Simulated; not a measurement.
# Si15C16, r2SCAN: a self-consistent calculation at fixed positions

Program: an electronic-structure code (development build), plane waves with its own PAW datasets. The cell is a slab in vacuum. It was generated, and needn't be a real material. It carries a charge of -1 e.

## Input

Lengths are in Å, energies in eV and positions fractional. Keys for the starting density, mixing and convergence are left out.

```yaml
crystal:
  lattice:
    - [12.47490454, 0.0, 0.0]
    - [-6.23745227, 10.80358424, 0.0]
    - [0.0, 0.0, 12.0]
  atoms:
    - { symbol: Si, position: [0.0, 0.25, 0.5] }
    - { symbol: Si, position: [0.0, 0.5, 0.5] }
    - { symbol: Si, position: [0.0, 0.75, 0.5] }
    - { symbol: Si, position: [0.25, 0.0, 0.5] }
    - { symbol: Si, position: [0.25, 0.25, 0.5] }
    - { symbol: Si, position: [0.25, 0.5, 0.5] }
    - { symbol: Si, position: [0.25, 0.75, 0.5] }
    - { symbol: Si, position: [0.5, 0.0, 0.5] }
    - { symbol: Si, position: [0.5, 0.25, 0.5] }
    - { symbol: Si, position: [0.5, 0.5, 0.5] }
    - { symbol: Si, position: [0.5, 0.75, 0.5] }
    - { symbol: Si, position: [0.75, 0.0, 0.5] }
    - { symbol: Si, position: [0.75, 0.25, 0.5] }
    - { symbol: Si, position: [0.75, 0.5, 0.5] }
    - { symbol: Si, position: [0.75, 0.75, 0.5] }
    - { symbol: C, position: [0.083333333, 0.166666667, 0.5] }
    - { symbol: C, position: [0.083333333, 0.416666667, 0.5] }
    - { symbol: C, position: [0.083333333, 0.666666667, 0.5] }
    - { symbol: C, position: [0.083333333, 0.916666667, 0.5] }
    - { symbol: C, position: [0.333333333, 0.166666667, 0.5] }
    - { symbol: C, position: [0.333333333, 0.416666667, 0.5] }
    - { symbol: C, position: [0.333333333, 0.666666667, 0.5] }
    - { symbol: C, position: [0.333333333, 0.916666667, 0.5] }
    - { symbol: C, position: [0.583333333, 0.166666667, 0.5] }
    - { symbol: C, position: [0.583333333, 0.416666667, 0.5] }
    - { symbol: C, position: [0.583333333, 0.666666667, 0.5] }
    - { symbol: C, position: [0.583333333, 0.916666667, 0.5] }
    - { symbol: C, position: [0.833333333, 0.166666667, 0.5] }
    - { symbol: C, position: [0.833333333, 0.416666667, 0.5] }
    - { symbol: C, position: [0.833333333, 0.666666667, 0.5] }
    - { symbol: C, position: [0.833333333, 0.916666667, 0.5] }
kpoints:
  mp_grid: { grid: [2, 2, 1], shift: [0.0, 0.0, 0.0] }
magnetization:
  spin_polarized: true
  initial_magnetization: 3.0
scf:
  occupations: { method: gaussian, width: 0.0891 }
hamiltonian:
  pseudopotentials: { kind: paw }
  xc: r2scan
basis:
  ecutwfc: 500
total_charge: -1
```

## Result

- Free energy: -13596.7727 eV per cell, -438.6056 eV per atom (its zero depends on the PAW datasets)
- Energy extrapolated to zero smearing: -13596.7727 eV per cell
- Valence electrons: 125
- k-points at the start of the run: 4 (the crystal's symmetry wasn't imposed)
- Spin: collinear
- Total spin moment of the cell: about 1.0 μB

Electrons near each atom are the smooth valence density's integral over a sphere (radii in Å: Si 1.40, C 1.06). The spheres may overlap, only waves up to 11 Å⁻¹ are summed, and the values aren't ionic charges. The spin moments are the program's own, from other spheres that don't overlap.

| Atom | Electrons | Spin moment, μB |
|---|---|---|
| Si 1 | 4.33 | 0.00 |
| Si 2 | 4.33 | 0.00 |
| Si 3 | 4.33 | 0.00 |
| Si 4 | 4.33 | 0.00 |
| Si 5 | 4.33 | 0.00 |
| Si 6 | 4.34 | 0.00 |
| Si 7 | 4.34 | 0.00 |
| Si 8 | 4.33 | 0.01 |
| Si 9 | 4.34 | 0.00 |
| Si 10 | 4.33 | 0.00 |
| Si 11 | 4.34 | 0.00 |
| Si 12 | 4.33 | 0.00 |
| Si 13 | 4.34 | 0.00 |
| Si 14 | 4.34 | 0.00 |
| Si 15 | 4.33 | 0.00 |
| C 16 | 3.75 | -0.42 |
| C 17 | 4.18 | -0.02 |
| C 18 | 4.18 | 0.02 |
| C 19 | 3.76 | 0.46 |
| C 20 | 4.18 | 0.00 |
| C 21 | 4.18 | -0.02 |
| C 22 | 4.18 | 0.00 |
| C 23 | 4.18 | 0.03 |
| C 24 | 4.19 | 0.00 |
| C 25 | 4.19 | 0.00 |
| C 26 | 4.18 | 0.02 |
| C 27 | 4.18 | 0.03 |
| C 28 | 4.18 | 0.00 |
| C 29 | 4.19 | 0.00 |
| C 30 | 4.18 | 0.00 |
| C 31 | 3.76 | 0.46 |

Long-wave Fourier components of the smooth valence density, as the integral over the cell of the density times exp(-iG·r), in electrons:

| h k l | d, Å | Re | Im |
|---|---|---|---|
| 0 0 1 | 12.000 | -118 | 0.00 |
| 1 0 0 | 10.804 | -3.40 | 0.01 |
| 1 -1 0 | 10.804 | -3.40 | -0.01 |
| 0 1 0 | 10.804 | -3.38 | 0.00 |
| 1 0 1 | 8.029 | 3.21 | -0.02 |
| 1 0 -1 | 8.029 | 3.21 | -0.02 |
| 1 -1 1 | 8.029 | 3.21 | 0.02 |
| 1 -1 -1 | 8.029 | 3.21 | 0.02 |
| 0 1 1 | 8.029 | 3.20 | 0.00 |
| 0 1 -1 | 8.029 | 3.20 | 0.00 |
| 2 -1 0 | 6.237 | -2.81 | 0.00 |
| 1 1 0 | 6.237 | -2.79 | 0.00 |
| 1 -2 0 | 6.237 | -2.79 | 0.00 |
| 0 0 2 | 6.000 | 99.6 | 0.00 |

This state isn't known to be the ground state.
